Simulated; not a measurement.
# Tl4Sn4Pt2ZrGa3, PBE: a self-consistent calculation at fixed positions

Program: an electronic-structure code (development build), plane waves with its own PAW datasets. The cell is a stack of two films. It was generated, and needn't be a real material.

## Input

Lengths are in Å, energies in eV and positions fractional. Keys for the starting density, mixing and convergence are left out.

```yaml
crystal:
  lattice:
    - [4.259916, 0.028159, -0.004951]
    - [0.034266, 5.258166, -0.031695]
    - [-0.017829, -0.093793, 15.304301]
  atoms:
    - { symbol: Tl, position: [0.344719, 0.346888, 0.258755] }
    - { symbol: Tl, position: [0.335179, 0.369372, 0.596465] }
    - { symbol: Sn, position: [0.843974, 0.841247, 0.261246] }
    - { symbol: Sn, position: [0.823924, 0.854651, 0.602504] }
    - { symbol: Sn, position: [0.825759, 0.365341, 0.087341] }
    - { symbol: Sn, position: [0.803679, 0.353538, 0.425236] }
    - { symbol: Tl, position: [0.343745, 0.855239, 0.090387] }
    - { symbol: Tl, position: [0.31092, 0.86963, 0.433349] }
    - { symbol: Pt, position: [0.013864, 0.090799, 0.710905] }
    - { symbol: Pt, position: [0.956733, 0.111515, 0.90995] }
    - { symbol: Zr, position: [0.014564, 0.616313, 0.819985] }
    - { symbol: Ga, position: [0.503089, 0.107492, 0.811548] }
    - { symbol: Ga, position: [0.473251, 0.857111, 0.959569] }
    - { symbol: Ga, position: [0.515894, 0.358697, 0.949816] }
kpoints:
  mp_grid: { grid: [4, 4, 2], shift: [0.0, 0.5, 0.0] }
magnetization:
  spin_polarized: false
scf:
  occupations: { method: fermi_dirac }
  lower_state_search: "off"
hamiltonian:
  pseudopotentials: { kind: paw }
  xc: pbe
basis:
  ecutwfc: 420
```

## Result

- Free energy: -110449.1765 eV per cell, -7889.2269 eV per atom (its zero depends on the PAW datasets)
- Energy extrapolated to zero smearing: -110449.0388 eV per cell
- Valence electrons: 195
- k-points at the start of the run: 16
- Spin: not polarised

Electrons near each atom are the smooth valence density's integral over a sphere (radii in Å: Tl 1.40, Sn 1.40, Pt 1.40, Zr 1.40, Ga 1.40). The spheres may overlap, only waves up to 11 Å⁻¹ are summed, and the values aren't ionic charges.

| Atom | Electrons |
|---|---|
| Tl 1 | 11.26 |
| Tl 2 | 11.29 |
| Sn 3 | 12.07 |
| Sn 4 | 12.50 |
| Sn 5 | 12.21 |
| Sn 6 | 12.07 |
| Tl 7 | 11.59 |
| Tl 8 | 11.24 |
| Pt 9 | 17.29 |
| Pt 10 | 17.20 |
| Zr 11 | 9.74 |
| Ga 12 | 12.25 |
| Ga 13 | 12.77 |
| Ga 14 | 12.48 |

Long-wave Fourier components of the smooth valence density, as its integral over the cell times exp(-iG·r), in electrons:

| h k l | d, Å | Re | Im |
|---|---|---|---|
| 0 0 1 | 15.303 | 20.5 | 20.0 |
| 0 0 2 | 7.652 | 6.88 | 13.9 |
| 0 1 0 | 5.258 | 25.4 | -18.2 |
| 0 0 3 | 5.101 | 7.24 | 13.3 |
| 0 1 -1 | 4.991 | -7.63 | -27.0 |
| 0 1 1 | 4.954 | 19.1 | 14.1 |
| 0 1 -2 | 4.358 | -16.9 | -2.32 |
| 0 1 2 | 4.309 | -0.26 | 7.97 |
| 1 0 0 | 4.260 | 3.65 | 6.20 |
| 1 0 -1 | 4.106 | -14.1 | -9.49 |
| 1 0 1 | 4.101 | -11.6 | 13.2 |
| 0 0 4 | 3.826 | -5.77 | 9.85 |
| 1 0 -2 | 3.725 | -19.1 | 8.42 |
| 1 0 2 | 3.718 | -23.5 | -4.36 |

This state isn't known to be the ground state.
